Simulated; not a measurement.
# Ce4Rh4Sb4, r2SCAN: a self-consistent calculation at fixed positions

Program: an electronic-structure code (development build), plane waves with its own PAW datasets. The cell is strained, with displaced atoms. It was generated, and needn't be a real material.

## Input

Lengths are in Å, energies in eV and positions fractional. Keys for the starting density, mixing and convergence are left out.

```yaml
crystal:
  lattice:
    - [7.372995, -0.020136, -0.006229]
    - [-0.012539, 4.575243, 0.010311]
    - [-0.0066, 0.017545, 7.720203]
  atoms:
    - { symbol: Ce, position: [0.020958, 0.250934, 0.70212] }
    - { symbol: Ce, position: [0.494609, 0.756385, 0.195993] }
    - { symbol: Ce, position: [0.511015, 0.251483, 0.798642] }
    - { symbol: Ce, position: [0.989142, 0.751658, 0.298704] }
    - { symbol: Rh, position: [0.297579, 0.258081, 0.409007] }
    - { symbol: Rh, position: [0.189599, 0.747038, 0.913897] }
    - { symbol: Rh, position: [0.804489, 0.255695, 0.086435] }
    - { symbol: Rh, position: [0.701606, 0.765414, 0.588401] }
    - { symbol: Sb, position: [0.180314, 0.258192, 0.087015] }
    - { symbol: Sb, position: [0.312231, 0.750055, 0.588175] }
    - { symbol: Sb, position: [0.680126, 0.254549, 0.409515] }
    - { symbol: Sb, position: [0.812415, 0.748717, 0.905087] }
kpoints:
  mp_grid: { grid: [3, 4, 3], shift: [0.5, 0.5, 0.5] }
magnetization:
  spin_polarized: false
scf:
  occupations: { method: fermi_dirac, width: 0.0916 }
  lower_state_search: standard
hamiltonian:
  pseudopotentials: { kind: paw }
  xc: r2scan
basis:
  ecutwfc: 500
```

## Result

- Free energy: -78028.9080 eV per cell, -6502.4090 eV per atom (its zero depends on the PAW datasets)
- Energy extrapolated to zero smearing: -78028.7029 eV per cell
- Valence electrons: 176
- k-points at the start of the run: 18
- Spin: not polarised

Electrons near each atom are the smooth valence density's integral over a sphere (radii in Å: Ce 1.40, Rh 1.40, Sb 1.40). The spheres may overlap, only waves up to 11 Å⁻¹ are summed, and the values aren't ionic charges.

| Atom | Electrons |
|---|---|
| Ce 1 | 9.35 |
| Ce 2 | 9.32 |
| Ce 3 | 9.33 |
| Ce 4 | 9.33 |
| Rh 5 | 16.41 |
| Rh 6 | 16.43 |
| Rh 7 | 16.41 |
| Rh 8 | 16.42 |
| Sb 9 | 13.42 |
| Sb 10 | 13.39 |
| Sb 11 | 13.38 |
| Sb 12 | 13.42 |

Long-wave Fourier components of the smooth valence density, as its integral over the cell times exp(-iG·r), in electrons:

| h k l | d, Å | Re | Im |
|---|---|---|---|
| 0 0 1 | 7.720 | 0.57 | 0.28 |
| 1 0 0 | 7.373 | 1.69 | -0.11 |
| 1 0 -1 | 5.336 | 22.8 | 0.03 |
| 1 0 1 | 5.327 | 22.3 | 0.91 |
| 0 1 0 | 4.575 | -0.87 | -0.02 |
| 0 1 1 | 3.944 | -26.7 | 0.90 |
| 0 1 -1 | 3.928 | 23.9 | -1.38 |
| 1 -1 0 | 3.897 | 0.33 | 1.29 |
| 1 1 0 | 3.878 | -1.78 | 2.21 |
| 0 0 2 | 3.860 | 20.1 | 0.43 |
| 2 0 0 | 3.687 | -43.1 | -3.35 |
| 1 -1 -1 | 3.486 | -9.04 | -0.99 |
| 1 -1 1 | 3.472 | -8.75 | 0.04 |
| 1 1 1 | 3.470 | 6.98 | -2.24 |

This state isn't known to be the ground state.
